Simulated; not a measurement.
# Sn5Cu6Ce3, PBE: a self-consistent calculation at fixed positions

Program: an electronic-structure code (development build), plane waves with its own PAW datasets. The cell is a known structure type with other elements put in, then strained and with its atoms displaced. It was generated, and needn't be a real material.

## Input

Lengths are in Å, energies in eV and positions fractional. Keys for the starting density, mixing and convergence are left out.

```yaml
crystal:
  lattice:
    - [-2.206895, 4.967702, 6.476931]
    - [4.413522, -0.001914, 0.001376]
    - [2.202582, 4.96827, -6.478834]
  atoms:
    - { symbol: Sn, position: [0.677443, 0.344123, 0.03335] }
    - { symbol: Sn, position: [0.990788, 0.331257, 0.324196] }
    - { symbol: Sn, position: [0.331047, 0.682636, 0.990122] }
    - { symbol: Sn, position: [0.005739, 0.677035, 0.652574] }
    - { symbol: Cu, position: [0.700087, 0.517758, 0.686395] }
    - { symbol: Cu, position: [0.300844, 0.539117, 0.307916] }
    - { symbol: Ce, position: [0.309613, 0.314651, 0.692965] }
    - { symbol: Ce, position: [0.688722, 0.696005, 0.307943] }
    - { symbol: Sn, position: [0.491857, 0.98831, 0.503497] }
    - { symbol: Cu, position: [0.415605, 0.099423, 0.169461] }
    - { symbol: Cu, position: [0.827267, 0.124719, 0.574966] }
    - { symbol: Cu, position: [0.588374, 0.87841, 0.827028] }
    - { symbol: Cu, position: [0.157333, 0.888222, 0.390571] }
    - { symbol: Ce, position: [0.990678, 0.020187, 0.004656] }
kpoints:
  mp_grid: { grid: [3, 4, 3], shift: [0.5, 0.5, 0.5] }
magnetization:
  spin_polarized: false
scf:
  occupations: { method: fermi_dirac }
  lower_state_search: "off"
hamiltonian:
  pseudopotentials: { kind: paw }
  xc: pbe
basis:
  ecutwfc: 420
```

## Result

- Free energy: -89603.2126 eV per cell, -6400.2295 eV per atom (its zero depends on the PAW datasets)
- Energy extrapolated to zero smearing: -89602.8180 eV per cell
- Valence electrons: 220
- k-points at the start of the run: 18
- Spin: not polarised

Electrons near each atom are the smooth valence density's integral over a sphere (radii in Å: Sn 1.40, Cu 1.40, Ce 1.40). The spheres may overlap, only waves up to 11 Å⁻¹ are summed, and the values aren't ionic charges.

| Atom | Electrons |
|---|---|
| Sn 1 | 12.40 |
| Sn 2 | 12.48 |
| Sn 3 | 12.38 |
| Sn 4 | 12.41 |
| Cu 5 | 18.50 |
| Cu 6 | 18.63 |
| Ce 7 | 9.36 |
| Ce 8 | 9.41 |
| Sn 9 | 12.44 |
| Cu 10 | 18.68 |
| Cu 11 | 18.65 |
| Cu 12 | 18.58 |
| Cu 13 | 18.70 |
| Ce 14 | 9.26 |

Long-wave Fourier components of the smooth valence density, as its integral over the cell times exp(-iG·r), in electrons:

| h k l | d, Å | Re | Im |
|---|---|---|---|
| 0 0 1 | 7.886 | -24.2 | -6.17 |
| 1 0 0 | 7.883 | -20.5 | 1.83 |
| 1 0 -1 | 6.479 | 18.8 | 0.89 |
| 1 0 1 | 4.968 | -68.2 | -4.66 |
| 0 1 0 | 4.179 | 9.64 | 7.77 |
| 1 -1 -1 | 4.177 | 6.66 | -7.11 |
| 1 -1 0 | 4.035 | -20.7 | 2.69 |
| 0 1 1 | 4.032 | -12.8 | -3.99 |
| 1 0 -2 | 3.962 | -17.1 | 2.19 |
| 2 0 -1 | 3.961 | -9.68 | 0.82 |
| 0 0 2 | 3.943 | -12.2 | -3.46 |
| 2 0 0 | 3.942 | -11.2 | 1.00 |
| 0 1 -1 | 3.426 | 7.58 | 1.47 |
| 1 1 0 | 3.424 | 9.23 | -6.76 |

This state isn't known to be the ground state.
